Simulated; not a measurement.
# MoCl2, a composed functional: a self-consistent calculation at fixed positions

Program: an electronic-structure code (development build), plane waves with its own PAW datasets. The system is an isolated atom, molecule or cluster in a periodic box.

## Input

Lengths are in Å, energies in eV and positions fractional. Keys for the starting density, mixing and convergence are left out.

```yaml
crystal:
  lattice:
    - [14.48237, 0.0, 0.0]
    - [0.0, 14.752684, 0.0]
    - [0.0, 0.0, 11.325732]
  atoms:
    - { symbol: Mo, position: [0.504441814, 0.500381093, 0.504980513] }
    - { symbol: Cl, position: [0.387122964, 0.619970313, 0.495019487] }
    - { symbol: Cl, position: [0.612877036, 0.380029687, 0.497124647] }
kpoints:
  mp_grid: { grid: [1, 1, 1], shift: [0, 0, 0] }
magnetization:
  spin_polarized: false
scf:
  occupations: { method: fermi_dirac, width: 0.0214 }
hamiltonian:
  pseudopotentials: { kind: paw }
  xc:
    exchange: pbe
    correlation: pbe
    exx: [{ coeff: 0.204, omega: 1.146 }, { coeff: 0.099 }]
basis:
  ecutwfc: 420
```

## Result

- Free energy: -7113.8834 eV per cell, -2371.2945 eV per atom (its zero depends on the PAW datasets)
- Valence electrons: 28
- k-points at the start of the run: 1
- Spin: not polarised

Electrons near each atom are the smooth valence density's integral over a sphere (radii in Å: Mo 1.40, Cl 1.28). The spheres may overlap, only waves up to 11 Å⁻¹ are summed, and the values aren't ionic charges.

| Atom | Electrons |
|---|---|
| Mo 1 | 12.02 |
| Cl 2 | 6.13 |
| Cl 3 | 6.15 |

Long-wave Fourier components of the smooth valence density, as its integral over the cell times exp(-iG·r), in electrons:

| h k l | d, Å | Re | Im |
|---|---|---|---|
| 0 1 0 | 14.753 | -23.4 | 0.05 |
| 1 0 0 | 14.482 | -23.8 | 0.35 |
| 0 0 1 | 11.326 | -26.6 | 0.07 |
| 1 1 0 | 10.335 | 26.3 | -0.39 |
| 1 -1 0 | 10.335 | 14.4 | -0.30 |
| 0 1 1 | 8.984 | 22.3 | -0.20 |
| 0 1 -1 | 8.984 | 22.2 | 0.11 |
| 1 0 1 | 8.922 | 22.5 | -0.48 |
| 1 0 -1 | 8.922 | 22.7 | -0.19 |
| 1 1 1 | 7.634 | -25.0 | 0.43 |
| 1 1 -1 | 7.634 | -25.0 | 0.30 |
| 1 -1 1 | 7.634 | -13.6 | 0.64 |
| 1 -1 -1 | 7.634 | -13.8 | -0.05 |
| 0 2 0 | 7.376 | 13.0 | -0.07 |

This state isn't known to be the ground state.
